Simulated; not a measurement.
# Os2F12K2, PBE: a self-consistent calculation at fixed positions

Program: an electronic-structure code (development build), plane waves with its own PAW datasets. The cell is strained, with displaced atoms. It was generated, and needn't be a real material.

## Input

Lengths are in Å, energies in eV and positions fractional. Keys for the starting density, mixing and convergence are left out.

```yaml
crystal:
  lattice:
    - [4.405022, 4.988733, 0.010486]
    - [-5.675857, 4.999675, -0.004058]
    - [-0.622073, -0.708506, 4.947028]
  atoms:
    - { symbol: Os, position: [0.011567, 0.026108, 0.003947] }
    - { symbol: Os, position: [0.503196, 0.484943, 0.00265] }
    - { symbol: F, position: [0.762368, 0.028185, 0.120741] }
    - { symbol: F, position: [0.231054, 0.521619, 0.076123] }
    - { symbol: F, position: [0.39932, 0.287997, 0.785725] }
    - { symbol: F, position: [0.910708, 0.814049, 0.797996] }
    - { symbol: F, position: [0.961192, 0.15916, 0.693761] }
    - { symbol: F, position: [0.413044, 0.647213, 0.702944] }
    - { symbol: F, position: [0.75417, 0.478928, 0.874579] }
    - { symbol: F, position: [0.250073, 0.977509, 0.878925] }
    - { symbol: F, position: [0.10308, 0.18821, 0.175213] }
    - { symbol: F, position: [0.586682, 0.69527, 0.202205] }
    - { symbol: F, position: [0.533787, 0.342891, 0.247924] }
    - { symbol: F, position: [0.055201, 0.854943, 0.253342] }
    - { symbol: K, position: [0.486078, 0.984941, 0.546238] }
    - { symbol: K, position: [0.01415, 0.495514, 0.526271] }
kpoints:
  mp_grid: { grid: [3, 3, 4], shift: [0.0, 0.0, 0.5] }
magnetization:
  spin_polarized: false
scf:
  occupations: { method: fermi_dirac }
  lower_state_search: "off"
hamiltonian:
  pseudopotentials: { kind: paw }
  xc: pbe
basis:
  ecutwfc: 420
```

## Result

- Free energy: -35539.6586 eV per cell, -2221.2287 eV per atom (its zero depends on the PAW datasets)
- Energy extrapolated to zero smearing: -35539.3397 eV per cell
- Valence electrons: 134
- k-points at the start of the run: 18
- Spin: not polarised

Electrons near each atom are the smooth valence density's integral over a sphere (radii in Å: Os 1.40, F 0.96, K 1.40). The spheres may overlap, only waves up to 11 Å⁻¹ are summed, and the values aren't ionic charges.

| Atom | Electrons |
|---|---|
| Os 1 | 17.45 |
| Os 2 | 16.48 |
| F 3 | 6.75 |
| F 4 | 6.72 |
| F 5 | 6.74 |
| F 6 | 6.71 |
| F 7 | 6.78 |
| F 8 | 6.71 |
| F 9 | 6.72 |
| F 10 | 6.77 |
| F 11 | 7.10 |
| F 12 | 6.71 |
| F 13 | 6.98 |
| F 14 | 6.79 |
| K 15 | 7.81 |
| K 16 | 7.80 |

Long-wave Fourier components of the smooth valence density, as the integral over the cell of the density times exp(-iG·r), in electrons:

| h k l | d, Å | Re | Im |
|---|---|---|---|
| 0 1 0 | 7.564 | 1.08 | -3.87 |
| 1 0 0 | 6.540 | 1.81 | -5.68 |
| 1 -1 0 | 4.950 | 34.2 | 0.45 |
| 0 0 1 | 4.949 | 34.8 | 4.42 |
| 1 1 0 | 4.944 | 28.1 | -1.82 |
| 1 0 -1 | 4.354 | -1.43 | -0.89 |
| 0 1 -1 | 4.143 | -0.65 | -2.73 |
| 0 1 1 | 4.139 | 0.23 | -4.39 |
| 0 2 0 | 3.782 | 29.0 | -1.26 |
| 1 1 -1 | 3.774 | 22.7 | 4.47 |
| 1 -1 -1 | 3.774 | 28.7 | 1.61 |
| 1 0 1 | 3.635 | 3.69 | -0.43 |
| 1 -1 1 | 3.278 | 37.3 | -7.18 |
| 1 -2 0 | 3.276 | 3.62 | 4.47 |

This state isn't known to be the ground state.
